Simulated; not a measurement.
# LaO6Ba2Ru, a composed functional +U: a self-consistent calculation at fixed positions

Program: an electronic-structure code (development build), plane waves with its own PAW datasets. The cell is strained, with displaced atoms. It was generated, and needn't be a real material.

## Input

Lengths are in Å, energies in eV and positions fractional. Keys for the starting density, mixing and convergence are left out.

```yaml
crystal:
  lattice:
    - [2.976901, 2.978166, 4.296608]
    - [2.977064, -2.911323, 4.265642]
    - [5.921375, 0.002936, 0.057118]
  atoms:
    - { symbol: La, position: [0.499957, 0.465211, 0.043335] }
    - { symbol: O, position: [0.19596, 0.744164, 0.320303] }
    - { symbol: O, position: [0.813926, 0.232125, 0.703334] }
    - { symbol: O, position: [0.821917, 0.25861, 0.228459] }
    - { symbol: O, position: [0.152876, 0.790724, 0.79589] }
    - { symbol: Ba, position: [0.761054, 0.740727, 0.222087] }
    - { symbol: Ba, position: [0.236335, 0.285339, 0.700675] }
    - { symbol: Ru, position: [0.009207, 0.012951, 0.483153] }
    - { symbol: O, position: [0.279429, 0.17622, 0.243897] }
    - { symbol: O, position: [0.713553, 0.815801, 0.69505] }
kpoints:
  mp_grid: { grid: [4, 4, 4], shift: [0.0, 0.0, 0.0] }
magnetization:
  spin_polarized: false
scf:
  occupations: { method: fermi_dirac }
  lower_state_search: "off"
hamiltonian:
  pseudopotentials: { kind: paw }
  xc: { exchange: r2scan, correlation: pbe }
  hubbard:
    projectors: all-electron-ortho-atomic
    sites: [{ species: Ru, l: d, u_eff: 2.78 }]
basis:
  ecutwfc: 500
```

## Result

- Free energy: -27498.9604 eV per cell, -2749.8960 eV per atom (its zero depends on the PAW datasets)
- Energy extrapolated to zero smearing: -27498.8879 eV per cell
- Valence electrons: 83
- k-points at the start of the run: 36
- Spin: not polarised

Electrons near each atom are the smooth valence density's integral over a sphere (radii in Å: La 1.40, O 0.95, Ba 1.40, Ru 1.40). The spheres may overlap, only waves up to 11 Å⁻¹ are summed, and the values aren't ionic charges.

| Atom | Electrons |
|---|---|
| La 1 | 8.50 |
| O 2 | 5.82 |
| O 3 | 5.78 |
| O 4 | 5.84 |
| O 5 | 5.73 |
| Ba 6 | 7.42 |
| Ba 7 | 7.41 |
| Ru 8 | 16.40 |
| O 9 | 5.82 |
| O 10 | 5.65 |

Eigenvalues of the Hubbard occupation matrices (for one spin):

- Ru 8 4d: 0.43 0.45 0.46 0.73 0.96

Long-wave Fourier components of the smooth valence density, as the integral over the cell of the density times exp(-iG·r), in electrons:

| h k l | d, Å | Re | Im |
|---|---|---|---|
| 1 1 1 | 4.890 | -9.02 | 0.21 |
| 1 0 0 | 4.871 | 13.8 | -0.40 |
| 0 0 1 | 4.829 | -9.83 | -3.53 |
| 0 1 0 | 4.813 | 10.1 | -2.29 |
| 1 1 0 | 4.252 | 16.1 | -0.22 |
| 1 0 1 | 4.176 | -17.4 | 2.82 |
| 0 1 1 | 4.175 | -17.5 | 1.95 |
| 2 1 1 | 3.007 | -13.2 | 2.25 |
| 1 2 1 | 2.980 | -11.8 | 5.02 |
| 1 0 -1 | 2.978 | -10.6 | -0.32 |
| 1 1 2 | 2.961 | 10.3 | 8.78 |
| 0 1 -1 | 2.952 | -10.8 | -1.34 |
| 1 -1 0 | 2.945 | 11.3 | -0.91 |
| 2 2 1 | 2.570 | -4.62 | 3.70 |

This state isn't known to be the ground state.
